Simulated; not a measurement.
# InNHo3, a composed functional: a self-consistent calculation at fixed positions

Program: an electronic-structure code (development build), plane waves with its own PAW datasets. The cell is strained, with displaced atoms. It was generated, and needn't be a real material.

## Input

Lengths are in Å, energies in eV and positions fractional. Keys for the starting density, mixing and convergence are left out.

```yaml
crystal:
  lattice:
    - [4.650084, 0.140446, -0.06364]
    - [0.140446, 4.705993, 0.112406]
    - [-0.06364, 0.112406, 5.080552]
  atoms:
    - { symbol: In, position: [0.964953, 0.964039, 0.958891] }
    - { symbol: "N", position: [0.475961, 0.518662, 0.48372] }
    - { symbol: Ho, position: [0.547259, 0.511496, 0.041256] }
    - { symbol: Ho, position: [0.982515, 0.44253, 0.463252] }
    - { symbol: Ho, position: [0.495988, 0.947862, 0.484997] }
kpoints:
  mp_grid: { grid: [4, 4, 4], shift: [0.0, 0.0, 0.0] }
magnetization:
  spin_polarized: false
scf:
  occupations: { method: fermi_dirac, width: 0.0226 }
  lower_state_search: standard
hamiltonian:
  pseudopotentials: { kind: paw }
  xc: { exchange: r2scan, correlation: pbesol }
basis:
  ecutwfc: 500
```

## Result

- Free energy: -40027.7461 eV per cell, -8005.5492 eV per atom (its zero depends on the PAW datasets)
- Energy extrapolated to zero smearing: -40027.7003 eV per cell
- Valence electrons: 81
- k-points at the start of the run: 36
- Spin: not polarised

Electrons near each atom are the smooth valence density's integral over a sphere (radii in Å: In 1.40, N 1.02, Ho 1.40). The spheres may overlap, only waves up to 11 Å⁻¹ are summed, and the values aren't ionic charges.

| Atom | Electrons |
|---|---|
| In 1 | 11.60 |
| N 2 | 5.02 |
| Ho 3 | 19.02 |
| Ho 4 | 19.03 |
| Ho 5 | 19.19 |

Long-wave Fourier components of the smooth valence density, as the integral over the cell of the density times exp(-iG·r), in electrons:

| h k l | d, Å | Re | Im |
|---|---|---|---|
| 0 0 1 | 5.075 | -11.7 | -7.93 |
| 0 1 0 | 4.696 | -11.2 | 3.57 |
| 1 0 0 | 4.643 | -10.7 | 8.01 |
| 0 1 1 | 3.531 | -3.68 | 11.1 |
| 1 0 -1 | 3.475 | -2.21 | 1.16 |
| 1 1 0 | 3.407 | -1.69 | -13.2 |
| 1 0 1 | 3.378 | -0.40 | 9.41 |
| 0 1 -1 | 3.368 | -1.92 | -5.39 |
| 1 -1 0 | 3.205 | -1.77 | 5.52 |
| 1 1 1 | 2.846 | 34.3 | 10.6 |
| 1 1 -1 | 2.811 | 41.5 | 6.55 |
| 1 -1 -1 | 2.776 | 39.4 | -12.8 |
| 1 -1 1 | 2.649 | 38.8 | -8.05 |
| 0 0 2 | 2.537 | 41.3 | 5.44 |

This state isn't known to be the ground state. Spin polarisation was switched off, and a magnetic state may lie much lower.
